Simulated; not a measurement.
# Y2CaHO6, PBE: a self-consistent calculation at fixed positions

Program: an electronic-structure code (development build), plane waves with its own PAW datasets. The cell is a known structure type with other elements put in, at an estimated volume. It was generated, and needn't be a real material.

## Input

Lengths are in Å, energies in eV and positions fractional. Keys for the starting density, mixing and convergence are left out.

```yaml
crystal:
  lattice:
    - [0.0, 5.630601, 0.0]
    - [5.630601, 0.0, 0.0]
    - [2.8153, 2.8153, -3.983688]
  atoms:
    - { symbol: "Y", position: [0.75, 0.25, 0.5] }
    - { symbol: "Y", position: [0.25, 0.75, 0.5] }
    - { symbol: Ca, position: [0.0, 0.0, 0.0] }
    - { symbol: H, position: [0.5, 0.5, 0.0] }
    - { symbol: O, position: [0.2733, 0.2733, 0.4534] }
    - { symbol: O, position: [0.7267, 0.7267, 0.5466] }
    - { symbol: O, position: [0.2793, 0.26188, 0.0] }
    - { symbol: O, position: [0.26188, 0.7207, 0.0] }
    - { symbol: O, position: [0.7207, 0.73812, 0.0] }
    - { symbol: O, position: [0.73812, 0.2793, 0.0] }
kpoints:
  mp_grid: { grid: [4, 4, 5], shift: [0.5, 0.5, 0.5] }
magnetization:
  spin_polarized: false
scf:
  occupations: { method: methfessel_paxton, width: 0.281 }
  lower_state_search: "off"
hamiltonian:
  pseudopotentials: { kind: paw }
  xc: pbe
basis:
  ecutwfc: 420
```

## Result

- Free energy: -12933.2564 eV per cell, -1293.3256 eV per atom (its zero depends on the PAW datasets)
- Energy extrapolated to zero smearing: -12933.2415 eV per cell
- Valence electrons: 69
- k-points at the start of the run: 40
- Spin: not polarised

Electrons near each atom are the smooth valence density's integral over a sphere (radii in Å: Y 1.40, Ca 1.40, H 0.66, O 0.95). The spheres may overlap, only waves up to 11 Å⁻¹ are summed, and the values aren't ionic charges.

| Atom | Electrons |
|---|---|
| Y 1 | 8.48 |
| Y 2 | 8.48 |
| Ca 3 | 9.26 |
| H 4 | 0.35 |
| O 5 | 5.46 |
| O 6 | 5.46 |
| O 7 | 5.47 |
| O 8 | 5.47 |
| O 9 | 5.47 |
| O 10 | 5.47 |

Long-wave Fourier components of the smooth valence density, as its integral over the cell times exp(-iG·r), in electrons:

| h k l | d, Å | Re | Im |
|---|---|---|---|
| 1 0 0 | 4.598 | 2.55 | 0.00 |
| 0 1 0 | 4.598 | 2.55 | 0.00 |
| 0 1 1 | 4.598 | 2.55 | 0.00 |
| 1 0 1 | 4.598 | 2.55 | 0.00 |
| 0 0 1 | 3.984 | 4.97 | 0.00 |
| 1 1 1 | 3.981 | 4.81 | 0.00 |
| 1 -1 0 | 3.981 | 4.81 | 0.00 |
| 1 1 0 | 2.816 | 7.42 | 0.00 |
| 1 -1 1 | 2.816 | 7.42 | 0.00 |
| 1 -1 -1 | 2.816 | 7.42 | 0.00 |
| 1 1 2 | 2.816 | 7.42 | 0.00 |
| 0 2 1 | 2.815 | 7.50 | 0.00 |
| 2 0 1 | 2.815 | 7.50 | 0.00 |
| 0 1 -1 | 2.402 | 5.53 | 0.00 |

This state isn't known to be the ground state.
